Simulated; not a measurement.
# Si2Ag2Gd, PBE: a self-consistent calculation at fixed positions

Program: an electronic-structure code (development build), plane waves with its own PAW datasets. The cell is strained, with displaced atoms. It was generated, and needn't be a real material.

## Input

Lengths are in Å, energies in eV and positions fractional. Keys for the starting density, mixing and convergence are left out.

```yaml
crystal:
  lattice:
    - [-0.05617, 4.422477, -0.002427]
    - [4.181828, -0.05617, -0.033072]
    - [2.105489, 2.186284, -5.392814]
  atoms:
    - { symbol: Si, position: [0.361408, 0.375885, 0.245077] }
    - { symbol: Si, position: [0.580209, 0.645707, 0.748059] }
    - { symbol: Ag, position: [0.767517, 0.257, 0.493958] }
    - { symbol: Ag, position: [0.230993, 0.744213, 0.501142] }
    - { symbol: Gd, position: [0.98162, 2.8e-05, 0.03101], spin: -3.0 }
kpoints:
  mp_grid: { grid: [5, 5, 4], shift: [0.0, 0.0, 0.0] }
magnetization:
  spin_polarized: true
scf:
  occupations: { method: fermi_dirac }
  lower_state_search: "off"
hamiltonian:
  pseudopotentials: { kind: paw }
  xc: pbe
basis:
  ecutwfc: 420
```

## Result

- Free energy: -25786.3775 eV per cell, -5157.2755 eV per atom (its zero depends on the PAW datasets)
- Valence electrons: 64
- Spin: collinear
- Total spin moment of the cell: about -6.9 μB

Electrons near each atom are the smooth valence density's integral over a sphere (radii in Å: Si 1.40, Ag 1.40, Gd 1.40). The spheres may overlap, only waves up to 11 Å⁻¹ are summed, and the values aren't ionic charges. The spin moments are the program's own, from other spheres that don't overlap.

| Atom | Electrons | Spin moment, μB |
|---|---|---|
| Si 1 | 3.40 | 0.02 |
| Si 2 | 3.35 | 0.02 |
| Ag 3 | 18.31 | 0.01 |
| Ag 4 | 18.30 | 0.01 |
| Gd 5 | 15.61 | -6.92 |

Long-wave Fourier components of the smooth valence density, as its integral over the cell times exp(-iG·r), in electrons:

| h k l | d, Å | Re | Im |
|---|---|---|---|
| 0 0 1 | 5.375 | -18.6 | -3.36 |
| 1 0 1 | 4.091 | 7.52 | -1.63 |
| 1 0 0 | 4.087 | 13.2 | 0.91 |
| 0 1 1 | 3.917 | 9.96 | -2.31 |
| 0 1 0 | 3.875 | 8.83 | 0.16 |
| 1 -1 0 | 3.078 | -12.9 | 1.59 |
| 1 1 1 | 2.999 | -12.6 | -0.93 |
| 1 0 2 | 2.786 | 12.2 | -2.30 |
| 1 0 -1 | 2.782 | 6.99 | 3.17 |
| 0 1 2 | 2.742 | 9.96 | -3.66 |
| 0 1 -1 | 2.699 | 11.8 | 1.70 |
| 0 0 2 | 2.687 | 30.2 | -2.94 |
| 1 -1 -1 | 2.683 | 32.1 | 2.75 |
| 1 -1 1 | 2.659 | 31.8 | -0.28 |

This state isn't known to be the ground state.
